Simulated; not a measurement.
# Hg4Ni8Si2, PBE: a self-consistent calculation at fixed positions

Program: an electronic-structure code (development build), plane waves with its own PAW datasets. The cell is a slab in vacuum. It was generated, and needn't be a real material.

## Input

Lengths are in Å, energies in eV and positions fractional. Keys for the starting density, mixing and convergence are left out.

```yaml
crystal:
  lattice:
    - [5.121142, 0.0, 0.0]
    - [-2.439674, -5.691044, 0.0]
    - [0.0, 0.0, 16.662229]
  atoms:
    - { symbol: Hg, position: [0.507728, 0.036373, 0.028904] }
    - { symbol: Hg, position: [0.71852, 0.415873, 0.296276] }
    - { symbol: Hg, position: [0.822006, 0.629388, 0.096811] }
    - { symbol: Hg, position: [0.008033, 0.002964, 0.363649] }
    - { symbol: Ni, position: [0.830003, 0.121756, 0.237774] }
    - { symbol: Ni, position: [0.01923, 0.509364, 0.513935] }
    - { symbol: Ni, position: [0.941941, 0.306845, 0.066817] }
    - { symbol: Ni, position: [0.142839, 0.690748, 0.345145] }
    - { symbol: Ni, position: [0.224898, 0.97127, 0.134718] }
    - { symbol: Ni, position: [0.416579, 0.330002, 0.40204] }
    - { symbol: Ni, position: [0.465207, 0.470199, 0.19817] }
    - { symbol: Ni, position: [0.665166, 0.869147, 0.461878] }
    - { symbol: Si, position: [0.420046, 0.826215, 0.231706] }
    - { symbol: Si, position: [0.608256, 0.198412, 0.49811] }
kpoints:
  mp_grid: { grid: [4, 3, 1], shift: [0.5, 0.5, 0.0] }
magnetization:
  spin_polarized: false
scf:
  occupations: { method: fermi_dirac }
  lower_state_search: "off"
hamiltonian:
  pseudopotentials: { kind: paw }
  xc: pbe
basis:
  ecutwfc: 420
```

## Result

- Free energy: -103227.1460 eV per cell, -7373.3676 eV per atom (its zero depends on the PAW datasets)
- Energy extrapolated to zero smearing: -103226.8827 eV per cell
- Valence electrons: 232
- k-points at the start of the run: 6
- Spin: not polarised

Electrons near each atom are the smooth valence density's integral over a sphere (radii in Å: Hg 1.40, Ni 1.38, Si 1.40). The spheres may overlap, only waves up to 11 Å⁻¹ are summed, and the values aren't ionic charges.

| Atom | Electrons |
|---|---|
| Hg 1 | 18.76 |
| Hg 2 | 19.05 |
| Hg 3 | 18.72 |
| Hg 4 | 18.85 |
| Ni 5 | 17.63 |
| Ni 6 | 17.10 |
| Ni 7 | 17.45 |
| Ni 8 | 17.69 |
| Ni 9 | 17.79 |
| Ni 10 | 17.78 |
| Ni 11 | 17.75 |
| Ni 12 | 17.43 |
| Si 13 | 3.42 |
| Si 14 | 3.31 |

Long-wave Fourier components of the smooth valence density, as its integral over the cell times exp(-iG·r), in electrons:

| h k l | d, Å | Re | Im |
|---|---|---|---|
| 0 0 1 | 16.662 | -10.9 | -135 |
| 0 0 2 | 8.331 | 16.1 | -1.90 |
| 0 1 0 | 5.691 | -3.44 | -13.6 |
| 0 0 3 | 5.554 | 0.65 | -47.2 |
| 0 1 1 | 5.386 | 4.58 | -8.60 |
| 0 1 -1 | 5.386 | 26.3 | -14.2 |
| 1 0 0 | 4.707 | 13.3 | 22.9 |
| 0 1 2 | 4.699 | 6.62 | 11.7 |
| 0 1 -2 | 4.699 | 11.5 | 2.81 |
| 1 -1 0 | 4.633 | -15.2 | -18.7 |
| 1 0 1 | 4.530 | 2.08 | -2.06 |
| 1 0 -1 | 4.530 | -21.0 | 9.85 |
| 1 -1 1 | 4.463 | -33.4 | -23.3 |
| 1 -1 -1 | 4.463 | 4.67 | -4.19 |

This state isn't known to be the ground state.
